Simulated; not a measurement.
# B2Fe2Ho, r2SCAN: a self-consistent calculation at fixed positions

Program: an electronic-structure code (development build), plane waves with its own PAW datasets. The cell is strained, with displaced atoms. It was generated, and needn't be a real material.

## Input

Lengths are in Å, energies in eV and positions fractional. Keys for the starting density, mixing and convergence are left out.

```yaml
crystal:
  lattice:
    - [-0.090352, 3.535234, -0.000394]
    - [3.491869, -0.090352, 0.050436]
    - [1.63337, 1.722967, -4.531734]
  atoms:
    - { symbol: B, position: [0.378027, 0.409915, 0.187336] }
    - { symbol: B, position: [0.683396, 0.583967, 0.747665] }
    - { symbol: Fe, position: [0.818138, 0.338315, 0.461901] }
    - { symbol: Fe, position: [0.216313, 0.75923, 0.539926] }
    - { symbol: Ho, position: [0.933979, 0.002074, 0.99637] }
kpoints:
  mp_grid: { grid: [6, 6, 4], shift: [0.0, 0.0, 0.0] }
magnetization:
  spin_polarized: false
scf:
  occupations: { method: fermi_dirac }
  lower_state_search: standard
hamiltonian:
  pseudopotentials: { kind: paw }
  xc: r2scan
basis:
  ecutwfc: 500
```

## Result

- Free energy: -20611.2823 eV per cell, -4122.2565 eV per atom (its zero depends on the PAW datasets)
- Energy extrapolated to zero smearing: -20611.0865 eV per cell
- Valence electrons: 59
- k-points at the start of the run: 76
- Spin: not polarised

Electrons near each atom are the smooth valence density's integral over a sphere (radii in Å: B 1.15, Fe 1.40, Ho 1.40). The spheres may overlap, only waves up to 11 Å⁻¹ are summed, and the values aren't ionic charges.

| Atom | Electrons |
|---|---|
| B 1 | 2.91 |
| B 2 | 3.41 |
| Fe 3 | 16.58 |
| Fe 4 | 16.50 |
| Ho 5 | 19.27 |

Long-wave Fourier components of the smooth valence density, as its integral over the cell times exp(-iG·r), in electrons:

| h k l | d, Å | Re | Im |
|---|---|---|---|
| 0 0 1 | 4.555 | -8.88 | 0.73 |
| 1 0 0 | 3.294 | 19.1 | 5.41 |
| 1 0 1 | 3.292 | 8.29 | 6.33 |
| 0 1 0 | 3.289 | 5.91 | 1.55 |
| 0 1 1 | 3.225 | 12.3 | -0.37 |
| 1 -1 0 | 2.548 | -7.48 | 0.40 |
| 1 1 1 | 2.420 | -4.99 | 12.4 |
| 0 1 -1 | 2.324 | 20.3 | -3.20 |
| 1 0 -1 | 2.304 | 0.96 | 4.76 |
| 1 0 2 | 2.302 | 6.92 | 5.26 |
| 0 0 2 | 2.278 | 25.9 | -0.35 |
| 0 1 2 | 2.258 | 15.7 | -0.65 |
| 1 -1 1 | 2.244 | 28.4 | 8.14 |
| 1 -1 -1 | 2.204 | 26.2 | 7.75 |

This state isn't known to be the ground state.
